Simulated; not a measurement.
# In3Mg3Tm3, PBE +U: a self-consistent calculation at fixed positions

Program: an electronic-structure code (development build), plane waves with its own PAW datasets. The cell is a known structure type with other elements put in, at an estimated volume. It was generated, and needn't be a real material.

## Input

Lengths are in Å, energies in eV and positions fractional. Keys for the starting density, mixing and convergence are left out.

```yaml
crystal:
  lattice:
    - [3.78407727, 6.55421135, 0.0]
    - [-3.78407727, 6.55421135, 0.0]
    - [0.0, 0.0, 4.57286724]
  atoms:
    - { symbol: In, position: [0.0, 0.0, 0.0] }
    - { symbol: In, position: [0.3333, 0.3334, 0.5] }
    - { symbol: In, position: [0.6667, 0.6666, 0.5] }
    - { symbol: Mg, position: [0.7572, 0.2428, 0.5] }
    - { symbol: Mg, position: [0.2428, 0.0, 0.5] }
    - { symbol: Mg, position: [0.0, 0.7572, 0.5] }
    - { symbol: Tm, position: [0.4224, 0.5776, 0.0] }
    - { symbol: Tm, position: [0.5776, 0.0, 0.0] }
    - { symbol: Tm, position: [0.0, 0.4224, 0.0] }
kpoints:
  mp_grid: { grid: [3, 3, 4], shift: [0.0, 0.0, 0.0] }
magnetization:
  spin_polarized: true
scf:
  occupations: { method: gaussian, width: 0.0926 }
hamiltonian:
  pseudopotentials: { kind: paw }
  xc: pbe
  hubbard: { projectors: atomic, sites: [{ species: Tm, l: f, u_eff: 2.59 }] }
basis:
  ecutwfc: 420
```

## Result

- Free energy: -61301.5909 eV per cell, -6811.2879 eV per atom (its zero depends on the PAW datasets)
- Energy extrapolated to zero smearing: -61301.5678 eV per cell
- Valence electrons: 138
- k-points at the start of the run: 12
- Spin: collinear
- Total spin moment of the cell: about 3.9 μB

Electrons near each atom are the smooth valence density's integral over a sphere (radii in Å: In 1.40, Mg 1.40, Tm 1.40). The spheres may overlap, only waves up to 11 Å⁻¹ are summed, and the values aren't ionic charges. The spin moments are the program's own, from other spheres that don't overlap.

| Atom | Electrons | Spin moment, μB |
|---|---|---|
| In 1 | 11.63 | 0.03 |
| In 2 | 11.67 | 0.01 |
| In 3 | 11.67 | 0.01 |
| Mg 4 | 8.98 | 0.01 |
| Mg 5 | 8.98 | 0.01 |
| Mg 6 | 8.98 | 0.01 |
| Tm 7 | 20.86 | 1.21 |
| Tm 8 | 20.86 | 1.21 |
| Tm 9 | 20.86 | 1.21 |

Long-wave Fourier components of the smooth valence density, as its integral over the cell times exp(-iG·r), in electrons:

| h k l | d, Å | Re | Im |
|---|---|---|---|
| 0 1 0 | 6.554 | -6.09 | 0.00 |
| 1 0 0 | 6.554 | -6.08 | 0.00 |
| 1 1 0 | 6.554 | -6.08 | 0.00 |
| 0 0 1 | 4.573 | 22.0 | 0.00 |
| 1 2 0 | 3.784 | -1.16 | 16.3 |
| 1 -1 0 | 3.784 | -1.16 | 16.3 |
| 2 1 0 | 3.784 | -1.16 | -16.3 |
| 0 1 1 | 3.750 | -3.98 | 0.00 |
| 0 1 -1 | 3.750 | -3.98 | 0.00 |
| 1 0 1 | 3.750 | -3.98 | 0.00 |
| 1 0 -1 | 3.750 | -3.98 | 0.00 |
| 1 1 1 | 3.750 | -3.98 | 0.00 |
| 1 1 -1 | 3.750 | -3.98 | 0.00 |
| 0 2 0 | 3.277 | 27.8 | 0.00 |

A later search on this cell and these settings reached a state 2.9 meV per atom lower, so the state above isn't the ground state. An open f shell has many self-consistent states, and a run often ends in a higher one.
